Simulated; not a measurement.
# Ga2Rh2, r2SCAN0: a self-consistent calculation at fixed positions

Program: an electronic-structure code (development build), plane waves with its own PAW datasets. The cell is strained, with displaced atoms. It was generated, and needn't be a real material.

## Input

Lengths are in Å, energies in eV and positions fractional. Keys for the starting density, mixing and convergence are left out.

```yaml
crystal:
  lattice:
    - [6.019481, -0.168046, -0.019477]
    - [-0.084023, 2.99082, -0.03574]
    - [-0.009739, -0.03574, 2.957042]
  atoms:
    - { symbol: Ga, position: [0.005462, 0.002869, 0.019271] }
    - { symbol: Ga, position: [0.49461, 0.982816, 0.97094] }
    - { symbol: Rh, position: [0.260481, 0.510758, 0.548031] }
    - { symbol: Rh, position: [0.756378, 0.545506, 0.491111] }
kpoints:
  mp_grid: { grid: [2, 4, 4], shift: [0, 0, 0] }
magnetization:
  spin_polarized: false
scf:
  occupations: { method: fermi_dirac }
hamiltonian:
  pseudopotentials: { kind: paw }
  xc: r2scan0
basis:
  ecutwfc: 500
```

## Result

The hybrid ran on the mesh above. Its free energy and density were then corrected to a 3×6×6 mesh, by adding the change that an r2SCAN run showed between the two meshes.

- Free energy: -20408.8643 eV per cell, -5102.2161 eV per atom (its zero depends on the PAW datasets)
- Valence electrons: 60
- k-points at the start of the run: 20
- Spin: not polarised

Electrons near each atom are the smooth valence density's integral over a sphere (radii in Å: Ga 1.40, Rh 1.40). The spheres may overlap, only waves up to 11 Å⁻¹ are summed, and the values aren't ionic charges.

| Atom | Electrons |
|---|---|
| Ga 1 | 12.43 |
| Ga 2 | 12.53 |
| Rh 3 | 16.70 |
| Rh 4 | 16.61 |

Long-wave Fourier components of the smooth valence density, as the integral over the cell of the density times exp(-iG·r), in electrons:

| h k l | d, Å | Re | Im |
|---|---|---|---|
| 1 0 0 | 6.012 | -0.39 | -0.76 |
| 2 0 0 | 3.006 | -3.33 | 2.31 |
| 0 1 0 | 2.987 | -2.96 | 4.62 |
| 0 0 1 | 2.956 | -3.00 | 3.16 |
| 1 -1 0 | 2.737 | 2.44 | 0.81 |
| 1 0 -1 | 2.661 | -3.15 | 1.78 |
| 1 0 1 | 2.645 | 3.73 | -3.78 |
| 1 1 0 | 2.617 | -1.71 | -1.20 |
| 2 -1 0 | 2.181 | 29.8 | 0.39 |
| 0 1 -1 | 2.127 | 28.5 | -0.55 |
| 2 0 -1 | 2.116 | 28.7 | -0.21 |
| 2 0 1 | 2.100 | 27.7 | -2.75 |
| 0 1 1 | 2.076 | 27.3 | -3.09 |
| 2 1 0 | 2.062 | 27.4 | -3.23 |

This state isn't known to be the ground state.
